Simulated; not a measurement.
# F2Cu2Y2Se2, PBE: a self-consistent calculation at fixed positions

Program: an electronic-structure code (development build), plane waves with its own PAW datasets. The cell is a known structure type with other elements put in, at an estimated volume. It was generated, and needn't be a real material.

## Input

Lengths are in Å, energies in eV and positions fractional. Keys for the starting density, mixing and convergence are left out.

```yaml
crystal:
  lattice:
    - [4.048181, 0.0, 0.0]
    - [0.0, 4.048181, 0.0]
    - [0.0, 0.0, 8.791659]
  atoms:
    - { symbol: F, position: [0.75, 0.25, 0.0] }
    - { symbol: F, position: [0.25, 0.75, 0.0] }
    - { symbol: Cu, position: [0.75, 0.25, 0.5] }
    - { symbol: Cu, position: [0.25, 0.75, 0.5] }
    - { symbol: "Y", position: [0.25, 0.25, 0.16395] }
    - { symbol: "Y", position: [0.75, 0.75, 0.83605] }
    - { symbol: Se, position: [0.25, 0.25, 0.67113] }
    - { symbol: Se, position: [0.75, 0.75, 0.32887] }
kpoints:
  mp_grid: { grid: [5, 5, 2], shift: [0.5, 0.5, 0.0] }
magnetization:
  spin_polarized: false
scf:
  occupations: { method: fermi_dirac, width: 0.0776 }
  lower_state_search: "off"
hamiltonian:
  pseudopotentials: { kind: paw }
  xc: pbe
basis:
  ecutwfc: 420
```

## Result

- Free energy: -33509.9307 eV per cell, -4188.7413 eV per atom (its zero depends on the PAW datasets)
- Energy extrapolated to zero smearing: -33509.8545 eV per cell
- Valence electrons: 106
- k-points at the start of the run: 12
- Spin: not polarised

Electrons near each atom are the smooth valence density's integral over a sphere (radii in Å: F 0.96, Cu 1.40, Y 1.40, Se 1.40). The spheres may overlap, only waves up to 11 Å⁻¹ are summed, and the values aren't ionic charges.

| Atom | Electrons |
|---|---|
| F 1 | 6.71 |
| F 2 | 6.71 |
| Cu 3 | 18.46 |
| Cu 4 | 18.46 |
| Y 5 | 8.77 |
| Y 6 | 8.77 |
| Se 7 | 15.10 |
| Se 8 | 15.10 |

Long-wave Fourier components of the smooth valence density, as its integral over the cell times exp(-iG·r), in electrons:

| h k l | d, Å | Re | Im |
|---|---|---|---|
| 0 0 1 | 8.792 | -27.5 | 0.00 |
| 0 0 2 | 4.396 | 24.2 | 0.00 |
| 0 1 1 | 3.677 | 10.6 | 0.00 |
| 0 1 -1 | 3.677 | -10.6 | 0.00 |
| 1 0 1 | 3.677 | 10.6 | 0.00 |
| 1 0 -1 | 3.677 | -10.6 | 0.00 |
| 0 1 2 | 2.978 | -27.1 | 0.00 |
| 0 1 -2 | 2.978 | 27.1 | 0.00 |
| 1 0 2 | 2.978 | -27.1 | 0.00 |
| 1 0 -2 | 2.978 | 27.1 | 0.00 |
| 0 0 3 | 2.931 | -6.97 | 0.00 |
| 1 1 0 | 2.862 | 8.22 | 0.00 |
| 1 -1 0 | 2.862 | -8.22 | 0.00 |
| 1 1 1 | 2.722 | -12.6 | 0.00 |

This state isn't known to be the ground state.
